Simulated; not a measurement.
# Sb2Mn, r2SCAN: a self-consistent calculation at fixed positions

Program: an electronic-structure code (development build), plane waves with its own PAW datasets. The cell is a crystal's, with a point defect. It was generated, and needn't be a real material.

## Input

Lengths are in Å, energies in eV and positions fractional. Keys for the starting density, mixing and convergence are left out.

```yaml
crystal:
  lattice:
    - [4.1216, -0.046091, 0.038479]
    - [-2.100716, 3.626933, -0.006792]
    - [0.053364, 0.019933, 5.635383]
  atoms:
    - { symbol: Sb, position: [0.320581, 0.69407, 0.248824] }
    - { symbol: Sb, position: [0.677175, 0.362847, 0.74787] }
    - { symbol: Mn, position: [0.98344, 0.008392, 0.522628] }
kpoints:
  mp_grid: { grid: [5, 5, 3], shift: [0.5, 0.5, 0.0] }
magnetization:
  spin_polarized: false
scf:
  occupations: { method: fermi_dirac }
  lower_state_search: "off"
hamiltonian:
  pseudopotentials: { kind: paw }
  xc: r2scan
basis:
  ecutwfc: 500
```

## Result

- Free energy: -16899.6443 eV per cell, -5633.2148 eV per atom (its zero depends on the PAW datasets)
- Energy extrapolated to zero smearing: -16899.5420 eV per cell
- Valence electrons: 45
- k-points at the start of the run: 38
- Spin: not polarised

Electrons near each atom are the smooth valence density's integral over a sphere (radii in Å: Sb 1.40, Mn 1.40). The spheres may overlap, only waves up to 11 Å⁻¹ are summed, and the values aren't ionic charges.

| Atom | Electrons |
|---|---|
| Sb 1 | 12.92 |
| Sb 2 | 13.01 |
| Mn 3 | 14.29 |

Long-wave Fourier components of the smooth valence density, as its integral over the cell times exp(-iG·r), in electrons:

| h k l | d, Å | Re | Im |
|---|---|---|---|
| 0 0 1 | 5.635 | -13.3 | 1.89 |
| 1 -1 0 | 3.612 | 0.29 | -0.29 |
| 0 1 0 | 3.603 | 1.42 | 1.22 |
| 1 0 0 | 3.543 | 2.64 | 1.14 |
| 1 -1 1 | 3.059 | 4.16 | 2.77 |
| 0 1 1 | 3.046 | 4.97 | -0.59 |
| 1 0 1 | 3.026 | -26.3 | 0.08 |
| 0 1 -1 | 3.026 | -25.4 | 1.95 |
| 1 -1 -1 | 3.023 | -24.4 | -5.59 |
| 1 0 -1 | 2.973 | 5.82 | -2.58 |
| 0 0 2 | 2.817 | -7.24 | -3.16 |
| 1 -1 2 | 2.236 | 15.5 | 0.45 |
| 0 1 2 | 2.227 | 14.4 | -3.75 |
| 1 0 2 | 2.227 | 14.0 | -1.36 |

This state isn't known to be the ground state.
